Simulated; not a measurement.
# Ni2Sn2, LDA with spin-orbit coupling: a self-consistent calculation at fixed positions

Program: an electronic-structure code (development build), plane waves with its own PAW datasets. The cell is a known structure type with other elements put in, at an estimated volume. It was generated, and needn't be a real material.

## Input

Lengths are in Å, energies in eV and positions fractional. Keys for the starting density, mixing and convergence are left out.

```yaml
crystal:
  lattice:
    - [1.913425, 3.314148, 0.0]
    - [-1.913425, 3.314148, 0.0]
    - [0.0, 0.0, 5.413357]
  atoms:
    - { symbol: Ni, position: [0.0, 0.0, 0.0], spin: 1.61, spin_axis: [0.0, 0.0, 1.0] }
    - { symbol: Ni, position: [0.0, 0.0, 0.5], spin: 1.61, spin_axis: [0.86603, 0.0, 0.5] }
    - { symbol: Sn, position: [0.3333, 0.3334, 0.25] }
    - { symbol: Sn, position: [0.6666, 0.6667, 0.75] }
kpoints:
  mp_grid: { grid: [5, 5, 4], shift: [0.0, 0.0, 0.5] }
magnetization:
  noncollinear: true
  spin_orbit: true
scf:
  occupations: { method: fermi_dirac }
hamiltonian:
  pseudopotentials: { kind: paw_fr }
  xc: lda
basis:
  ecutwfc: 420
```

## Result

The moments were held by a constraint that the input above leaves out: spin_locking {"lock_directions": true}.

- Free energy: -23311.6197 eV per cell, -5827.9049 eV per atom (its zero depends on the PAW datasets)
- Energy extrapolated to zero smearing: -23311.5777 eV per cell
- Valence electrons: 64
- k-points at the start of the run: 100
- Spin: spinor wavefunctions, with every site's spin moment under 0.01 μB

Electrons near each atom are the smooth valence density's integral over a sphere (radii in Å: Ni 1.38, Sn 1.40). The spheres may overlap, only waves up to 11 Å⁻¹ are summed, and the values aren't ionic charges.

| Atom | Electrons |
|---|---|
| Ni 1 | 17.85 |
| Ni 2 | 17.85 |
| Sn 3 | 12.49 |
| Sn 4 | 12.49 |

Long-wave Fourier components of the smooth valence density, as the integral over the cell of the density times exp(-iG·r), in electrons:

| h k l | d, Å | Re | Im |
|---|---|---|---|
| 0 1 0 | 3.314 | 19.7 | 0.00 |
| 1 0 0 | 3.314 | 19.7 | 0.00 |
| 1 1 0 | 3.314 | 19.7 | 0.00 |
| 0 1 1 | 2.826 | -13.3 | 0.00 |
| 0 1 -1 | 2.826 | 13.3 | 0.00 |
| 1 0 1 | 2.826 | -13.3 | 0.00 |
| 1 0 -1 | 2.826 | 13.3 | 0.00 |
| 1 1 1 | 2.826 | 13.3 | 0.00 |
| 1 1 -1 | 2.826 | -13.3 | 0.00 |
| 0 0 2 | 2.707 | 11.0 | 0.00 |
| 0 1 2 | 2.096 | 27.2 | 0.00 |
| 0 1 -2 | 2.096 | 27.2 | 0.00 |
| 1 0 2 | 2.096 | 27.2 | 0.00 |
| 1 0 -2 | 2.096 | 27.2 | 0.00 |
